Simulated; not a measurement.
# Ca4Ni4Ge4H4Cr, r2SCAN: a self-consistent calculation at fixed positions

Program: an electronic-structure code (development build), plane waves with its own PAW datasets. The cell is a crystal's, with a point defect. It was generated, and needn't be a real material.

## Input

Lengths are in Å, energies in eV and positions fractional. Keys for the starting density, mixing and convergence are left out.

```yaml
crystal:
  lattice:
    - [8.187405, 0.014887, -0.001089]
    - [0.007443, 4.090142, 0.002254]
    - [4.092646, 0.011814, 7.936249]
  atoms:
    - { symbol: Ca, position: [0.031166, 0.250459, 0.150013] }
    - { symbol: Ca, position: [0.554589, 0.254476, 0.143328] }
    - { symbol: Ca, position: [0.421882, 0.764185, 0.885472] }
    - { symbol: Ca, position: [0.93659, 0.739578, 0.848267] }
    - { symbol: Ni, position: [0.127595, 0.271256, 0.499262] }
    - { symbol: Ni, position: [0.611734, 0.266061, 0.552278] }
    - { symbol: Ni, position: [0.35427, 0.776597, 0.513796] }
    - { symbol: Ni, position: [0.884011, 0.738745, 0.520903] }
    - { symbol: Ge, position: [0.311871, 0.231847, 0.626688] }
    - { symbol: Ge, position: [0.804018, 0.207955, 0.66659] }
    - { symbol: Ge, position: [0.21573, 0.745261, 0.319351] }
    - { symbol: Ge, position: [0.728781, 0.786781, 0.348428] }
    - { symbol: H, position: [0.359515, 0.265238, 0.013203] }
    - { symbol: H, position: [0.865973, 0.213174, 0.006934] }
    - { symbol: H, position: [0.116765, 0.754535, 0.017653] }
    - { symbol: H, position: [0.597783, 0.73785, 0.027684] }
    - { symbol: Cr, position: [0.542801, 0.239695, 0.773316] }
kpoints:
  mp_grid: { grid: [3, 5, 3], shift: [0.0, 0.5, 0.0] }
magnetization:
  spin_polarized: false
scf:
  occupations: { method: fermi_dirac, width: 0.0133 }
  lower_state_search: "off"
hamiltonian:
  pseudopotentials: { kind: paw }
  xc: r2scan
basis:
  ecutwfc: 500
```

## Result

- Free energy: -51324.2679 eV per cell, -3019.0746 eV per atom (its zero depends on the PAW datasets)
- Energy extrapolated to zero smearing: -51324.2644 eV per cell
- Valence electrons: 186
- k-points at the start of the run: 23
- Spin: not polarised

Electrons near each atom are the smooth valence density's integral over a sphere (radii in Å: Ca 1.40, Ni 1.38, Ge 1.40, H 0.66, Cr 1.40). The spheres may overlap, only waves up to 11 Å⁻¹ are summed, and the values aren't ionic charges.

| Atom | Electrons |
|---|---|
| Ca 1 | 8.44 |
| Ca 2 | 8.44 |
| Ca 3 | 8.92 |
| Ca 4 | 8.36 |
| Ni 5 | 17.72 |
| Ni 6 | 18.89 |
| Ni 7 | 17.86 |
| Ni 8 | 17.75 |
| Ge 9 | 13.50 |
| Ge 10 | 14.12 |
| Ge 11 | 12.98 |
| Ge 12 | 12.91 |
| H 13 | 0.67 |
| H 14 | 0.67 |
| H 15 | 0.67 |
| H 16 | 0.67 |
| Cr 17 | 15.44 |

Long-wave Fourier components of the smooth valence density, as its integral over the cell times exp(-iG·r), in electrons:

| h k l | d, Å | Re | Im |
|---|---|---|---|
| 0 0 1 | 7.937 | -68.2 | 18.9 |
| 1 0 0 | 7.277 | -10.3 | 0.86 |
| 1 0 1 | 7.276 | -13.3 | -11.4 |
| 1 0 -1 | 4.444 | 5.22 | 18.2 |
| 1 0 2 | 4.443 | 11.8 | -7.56 |
| 2 0 1 | 4.094 | 10.5 | 8.55 |
| 0 1 0 | 4.090 | 5.14 | -10.9 |
| 0 0 2 | 3.968 | 28.1 | -14.9 |
| 2 0 0 | 3.639 | -7.90 | 4.54 |
| 2 0 2 | 3.638 | 2.90 | 4.63 |
| 0 1 1 | 3.637 | 25.7 | 2.86 |
| 0 1 -1 | 3.634 | -28.4 | -1.26 |
| 1 1 1 | 3.571 | -5.66 | 1.56 |
| 1 1 0 | 3.570 | 1.53 | 16.4 |

This state isn't known to be the ground state.
